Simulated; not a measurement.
# TiI8, a composed functional: a self-consistent calculation at fixed positions

Program: an electronic-structure code (development build), plane waves with its own PAW datasets. The cell is a known structure type with other elements put in, then strained and with its atoms displaced. It was generated, and needn't be a real material.

## Input

Lengths are in Å, energies in eV and positions fractional. Keys for the starting density, mixing and convergence are left out.

```yaml
crystal:
  lattice:
    - [0.274302, 5.789336, 5.607312]
    - [5.975074, 0.146828, 5.734786]
    - [6.008986, 5.950721, 0.112916]
  atoms:
    - { symbol: Ti, position: [0.008112, 0.990417, 0.007061] }
    - { symbol: I, position: [0.25242, 0.248358, 0.250627] }
    - { symbol: I, position: [0.756901, 0.743548, 0.73964] }
    - { symbol: I, position: [0.764761, 0.230588, 0.235353] }
    - { symbol: I, position: [0.229661, 0.787558, 0.215046] }
    - { symbol: I, position: [0.218707, 0.780411, 0.757865] }
    - { symbol: I, position: [0.762186, 0.230679, 0.759887] }
    - { symbol: I, position: [0.241072, 0.230141, 0.768484] }
    - { symbol: I, position: [0.762759, 0.765768, 0.225858] }
kpoints:
  mp_grid: { grid: [3, 3, 3], shift: [0.5, 0.5, 0.5] }
magnetization:
  spin_polarized: false
scf:
  occupations: { method: gaussian, width: 0.0985 }
  lower_state_search: "off"
hamiltonian:
  pseudopotentials: { kind: paw }
  xc: { exchange: { b88: 0.86, rpbe: 0.14 }, correlation: pbe }
basis:
  ecutwfc: 420
```

## Result

- Free energy: -62770.3255 eV per cell, -6974.4806 eV per atom (its zero depends on the PAW datasets)
- Energy extrapolated to zero smearing: -62770.2737 eV per cell
- Valence electrons: 148
- k-points at the start of the run: 14
- Spin: not polarised

Electrons near each atom are the smooth valence density's integral over a sphere (radii in Å: Ti 1.40, I 1.40). The spheres may overlap, only waves up to 11 Å⁻¹ are summed, and the values aren't ionic charges.

| Atom | Electrons |
|---|---|
| Ti 1 | 10.95 |
| I 2 | 14.90 |
| I 3 | 14.91 |
| I 4 | 15.01 |
| I 5 | 15.09 |
| I 6 | 15.01 |
| I 7 | 14.98 |
| I 8 | 15.04 |
| I 9 | 15.04 |

Long-wave Fourier components of the smooth valence density, as its integral over the cell times exp(-iG·r), in electrons:

| h k l | d, Å | Re | Im |
|---|---|---|---|
| 1 1 1 | 6.843 | 17.5 | -0.12 |
| 0 0 1 | 6.665 | 19.9 | -0.04 |
| 0 1 0 | 6.624 | 23.4 | 0.17 |
| 1 0 0 | 6.428 | 20.2 | -0.23 |
| 0 1 1 | 5.845 | 10.8 | 0.42 |
| 1 0 1 | 5.790 | 10.7 | -1.68 |
| 1 1 0 | 5.611 | 10.2 | -0.22 |
| 1 1 2 | 4.227 | 9.72 | -3.00 |
| 1 2 1 | 4.135 | 9.56 | 0.40 |
| 0 1 -1 | 4.038 | 10.7 | 2.76 |
| 2 1 1 | 4.021 | 9.04 | -0.56 |
| 1 -1 0 | 4.009 | 10.8 | -6.97 |
| 1 0 -1 | 3.965 | 9.56 | -2.85 |
| 1 2 2 | 3.603 | 0.35 | -0.42 |

This state isn't known to be the ground state.
